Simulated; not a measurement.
# Ag2EuSi2, PBEsol: a self-consistent calculation at fixed positions

Program: an electronic-structure code (development build), plane waves with its own PAW datasets. The cell is a slab in vacuum. It was generated, and needn't be a real material.

## Input

Lengths are in Å, energies in eV and positions fractional. Keys for the starting density, mixing and convergence are left out.

```yaml
crystal:
  lattice:
    - [4.118789, 0.0, 0.0]
    - [0.090161, 4.139372, 0.0]
    - [0.0, 0.0, 21.16105311]
  atoms:
    - { symbol: Ag, position: [0.082462, 0.613558, 0.52352405] }
    - { symbol: Ag, position: [0.568826, 0.127833, 0.52753147] }
    - { symbol: Eu, position: [0.047146, 0.071672, 0.40168133], spin: 7.0 }
    - { symbol: Si, position: [0.533649, 0.59333, 0.46026092] }
    - { symbol: Si, position: [0.055756, 0.120153, 0.59831867] }
kpoints:
  mp_grid: { grid: [5, 4, 1], shift: [0.0, 0.0, 0.0] }
magnetization:
  spin_polarized: true
scf:
  occupations: { method: fermi_dirac, width: 0.0218 }
  lower_state_search: "off"
hamiltonian:
  pseudopotentials: { kind: paw }
  xc: pbesol
efield:
  axis: 3
  dipole_correction: true
  amplitude: -0.274
basis:
  ecutwfc: 420
```

## Result

- Free energy: -24949.9228 eV per cell, -4989.9846 eV per atom (its zero depends on the PAW datasets)
- Energy extrapolated to zero smearing: -24949.9182 eV per cell
- Valence electrons: 63
- k-points at the start of the run: 11
- Spin: collinear
- Total spin moment of the cell: about 7.7 μB

Electrons near each atom are the smooth valence density's integral over a sphere (radii in Å: Ag 1.40, Eu 1.40, Si 1.40). The spheres may overlap, only waves up to 11 Å⁻¹ are summed, and the values aren't ionic charges. The spin moments are the program's own, from other spheres that don't overlap.

| Atom | Electrons | Spin moment, μB |
|---|---|---|
| Ag 1 | 18.36 | 0.02 |
| Ag 2 | 18.32 | 0.03 |
| Eu 3 | 14.81 | 6.83 |
| Si 4 | 3.52 | 0.01 |
| Si 5 | 3.02 | 0.11 |

Long-wave Fourier components of the smooth valence density, as the integral over the cell of the density times exp(-iG·r), in electrons:

| h k l | d, Å | Re | Im |
|---|---|---|---|
| 0 0 1 | 21.161 | -57.8 | -2.30 |
| 0 0 2 | 10.581 | 44.4 | 1.88 |
| 0 0 3 | 7.054 | -28.4 | 2.54 |
| 0 0 4 | 5.290 | 14.9 | -10.3 |
| 0 0 5 | 4.232 | -7.24 | 19.1 |
| 0 1 0 | 4.139 | 9.65 | -6.43 |
| 1 0 0 | 4.118 | 10.7 | -4.91 |
| 0 1 1 | 4.062 | -8.92 | 0.29 |
| 0 1 -1 | 4.062 | -5.81 | 10.0 |
| 1 0 1 | 4.042 | -9.87 | -1.35 |
| 1 0 -1 | 4.042 | -6.85 | 9.62 |
| 0 1 2 | 3.855 | 3.94 | 5.76 |
| 0 1 -2 | 3.855 | -0.77 | -9.66 |
| 1 0 2 | 3.837 | 4.79 | 6.67 |

This state isn't known to be the ground state.
